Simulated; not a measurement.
# Zr2O2Si2, PBE: a self-consistent calculation at fixed positions

Program: an electronic-structure code (development build), plane waves with its own PAW datasets. The cell is strained, with displaced atoms. It was generated, and needn't be a real material.

## Input

Lengths are in Å, energies in eV and positions fractional. Keys for the starting density, mixing and convergence are left out.

```yaml
crystal:
  lattice:
    - [3.52223, -0.017924, -0.003569]
    - [-0.017924, 3.500126, 0.00821]
    - [-0.008041, 0.018496, 7.892828]
  atoms:
    - { symbol: Zr, position: [0.968411, 0.462865, 0.295458] }
    - { symbol: Zr, position: [0.578091, 0.958654, 0.752778] }
    - { symbol: O, position: [0.010161, 0.527706, 0.607416] }
    - { symbol: O, position: [0.497522, 0.068018, 0.360131] }
    - { symbol: Si, position: [0.004974, 0.972737, 0.996982] }
    - { symbol: Si, position: [0.526954, 0.487184, 0.986865] }
kpoints:
  mp_grid: { grid: [5, 5, 3], shift: [0.0, 0.5, 0.0] }
magnetization:
  spin_polarized: false
scf:
  occupations: { method: fermi_dirac }
  lower_state_search: "off"
hamiltonian:
  pseudopotentials: { kind: paw }
  xc: pbe
basis:
  ecutwfc: 420
```

## Result

- Free energy: -10776.9053 eV per cell, -1796.1509 eV per atom (its zero depends on the PAW datasets)
- Energy extrapolated to zero smearing: -10776.8893 eV per cell
- Valence electrons: 44
- k-points at the start of the run: 38
- Spin: not polarised

Electrons near each atom are the smooth valence density's integral over a sphere (radii in Å: Zr 1.40, O 0.95, Si 1.40). The spheres may overlap, only waves up to 11 Å⁻¹ are summed, and the values aren't ionic charges.

| Atom | Electrons |
|---|---|
| Zr 1 | 9.77 |
| Zr 2 | 10.07 |
| O 3 | 5.48 |
| O 4 | 5.54 |
| Si 5 | 3.80 |
| Si 6 | 3.81 |

Long-wave Fourier components of the smooth valence density, as its integral over the cell times exp(-iG·r), in electrons:

| h k l | d, Å | Re | Im |
|---|---|---|---|
| 0 0 1 | 7.893 | -4.25 | -0.02 |
| 0 0 2 | 3.946 | -9.97 | 4.83 |
| 1 0 0 | 3.522 | 0.63 | 4.53 |
| 0 1 0 | 3.500 | -0.34 | -0.84 |
| 1 0 -1 | 3.219 | -0.80 | 5.35 |
| 1 0 1 | 3.214 | -4.20 | -4.83 |
| 0 1 1 | 3.205 | -2.33 | 6.93 |
| 0 1 -1 | 3.194 | 7.80 | -4.45 |
| 0 0 3 | 2.631 | 9.67 | 0.35 |
| 1 0 -2 | 2.630 | 2.82 | 2.59 |
| 1 0 2 | 2.625 | 1.06 | -8.81 |
| 0 1 2 | 2.625 | 0.63 | 5.38 |
| 0 1 -2 | 2.612 | -5.21 | -4.88 |
| 1 -1 0 | 2.495 | -14.2 | 1.00 |

This state isn't known to be the ground state.
